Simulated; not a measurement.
# Se13La13, r2SCAN: a self-consistent calculation at fixed positions

Program: an electronic-structure code (development build), plane waves with its own PAW datasets. The cell is a slab in vacuum. It was generated, and needn't be a real material.

## Input

Lengths are in Å, energies in eV and positions fractional. Keys for the starting density, mixing and convergence are left out.

```yaml
crystal:
  lattice:
    - [4.216705, 0.0, 0.0]
    - [2.161791, -3.622975, 0.0]
    - [0.0, 0.0, 51.950326]
  atoms:
    - { symbol: Se, position: [0.597731, 0.593794, 0.015571] }
    - { symbol: Se, position: [0.913762, 0.910172, 0.081491] }
    - { symbol: Se, position: [0.275395, 0.245131, 0.148108] }
    - { symbol: Se, position: [0.586006, 0.585063, 0.212906] }
    - { symbol: Se, position: [0.926707, 0.930484, 0.277745] }
    - { symbol: Se, position: [0.234291, 0.274765, 0.343451] }
    - { symbol: Se, position: [0.556875, 0.630304, 0.408452] }
    - { symbol: Se, position: [0.891422, 0.971894, 0.474481] }
    - { symbol: Se, position: [0.197478, 0.329142, 0.539658] }
    - { symbol: Se, position: [0.559523, 0.658991, 0.602878] }
    - { symbol: Se, position: [0.882771, 0.002095, 0.66972] }
    - { symbol: Se, position: [0.205224, 0.307044, 0.734661] }
    - { symbol: Se, position: [0.534343, 0.698574, 0.800326] }
    - { symbol: La, position: [0.232468, 0.264584, 0.049511] }
    - { symbol: La, position: [0.563591, 0.61601, 0.115283] }
    - { symbol: La, position: [0.915839, 0.919498, 0.180579] }
    - { symbol: La, position: [0.228889, 0.283206, 0.244033] }
    - { symbol: La, position: [0.574616, 0.628891, 0.311097] }
    - { symbol: La, position: [0.889582, 0.945154, 0.377221] }
    - { symbol: La, position: [0.208865, 0.314162, 0.43937] }
    - { symbol: La, position: [0.554383, 0.626614, 0.505838] }
    - { symbol: La, position: [0.895785, 0.96983, 0.571673] }
    - { symbol: La, position: [0.216934, 0.319198, 0.636619] }
    - { symbol: La, position: [0.55069, 0.650591, 0.700837] }
    - { symbol: La, position: [0.876764, 0.991414, 0.766392] }
    - { symbol: La, position: [0.212394, 0.3442, 0.832802] }
kpoints:
  mp_grid: { grid: [5, 5, 1], shift: [0.0, 0.0, 0.0] }
magnetization:
  spin_polarized: false
scf:
  occupations: { method: fermi_dirac }
  lower_state_search: "off"
hamiltonian:
  pseudopotentials: { kind: paw }
  xc: r2scan
basis:
  ecutwfc: 500
```

## Result

- Free energy: -152710.5336 eV per cell, -5873.4821 eV per atom (its zero depends on the PAW datasets)
- Energy extrapolated to zero smearing: -152710.3316 eV per cell
- Valence electrons: 351
- k-points at the start of the run: 13
- Spin: not polarised

Electrons near each atom are the smooth valence density's integral over a sphere (radii in Å: Se 1.40, La 1.40). The spheres may overlap, only waves up to 11 Å⁻¹ are summed, and the values aren't ionic charges.

| Atom | Electrons |
|---|---|
| Se 1 | 15.02 |
| Se 2 | 15.34 |
| Se 3 | 15.34 |
| Se 4 | 15.37 |
| Se 5 | 15.31 |
| Se 6 | 15.32 |
| Se 7 | 15.39 |
| Se 8 | 15.32 |
| Se 9 | 15.32 |
| Se 10 | 15.33 |
| Se 11 | 15.35 |
| Se 12 | 15.32 |
| Se 13 | 15.28 |
| La 14 | 8.22 |
| La 15 | 8.28 |
| La 16 | 8.30 |
| La 17 | 8.29 |
| La 18 | 8.28 |
| La 19 | 8.29 |
| La 20 | 8.29 |
| La 21 | 8.29 |
| La 22 | 8.31 |
| La 23 | 8.28 |
| La 24 | 8.29 |
| La 25 | 8.28 |
| La 26 | 8.19 |

Long-wave Fourier components of the smooth valence density, as its integral over the cell times exp(-iG·r), in electrons:

| h k l | d, Å | Re | Im |
|---|---|---|---|
| 0 0 1 | 51.950 | -53.4 | -28.4 |
| 0 0 2 | 25.975 | -29.1 | -44.5 |
| 0 0 3 | 17.317 | -3.74 | -42.1 |
| 0 0 4 | 12.988 | 12.5 | -27.1 |
| 0 0 5 | 10.390 | 16.6 | -10.1 |
| 0 0 6 | 8.658 | 5.74 | -3.06 |
| 0 0 7 | 7.421 | -1.87 | 0.05 |
| 0 0 8 | 6.494 | -7.14 | -7.38 |
| 0 0 9 | 5.772 | -1.20 | -13.7 |
| 0 0 10 | 5.195 | 8.30 | -10.8 |
| 0 0 11 | 4.723 | 7.96 | -6.25 |
| 0 0 12 | 4.329 | 13.0 | 4.10 |
| 0 0 13 | 3.996 | 1.32 | 2.06 |
| 0 0 14 | 3.711 | 1.86 | -9.31 |

This state isn't known to be the ground state.
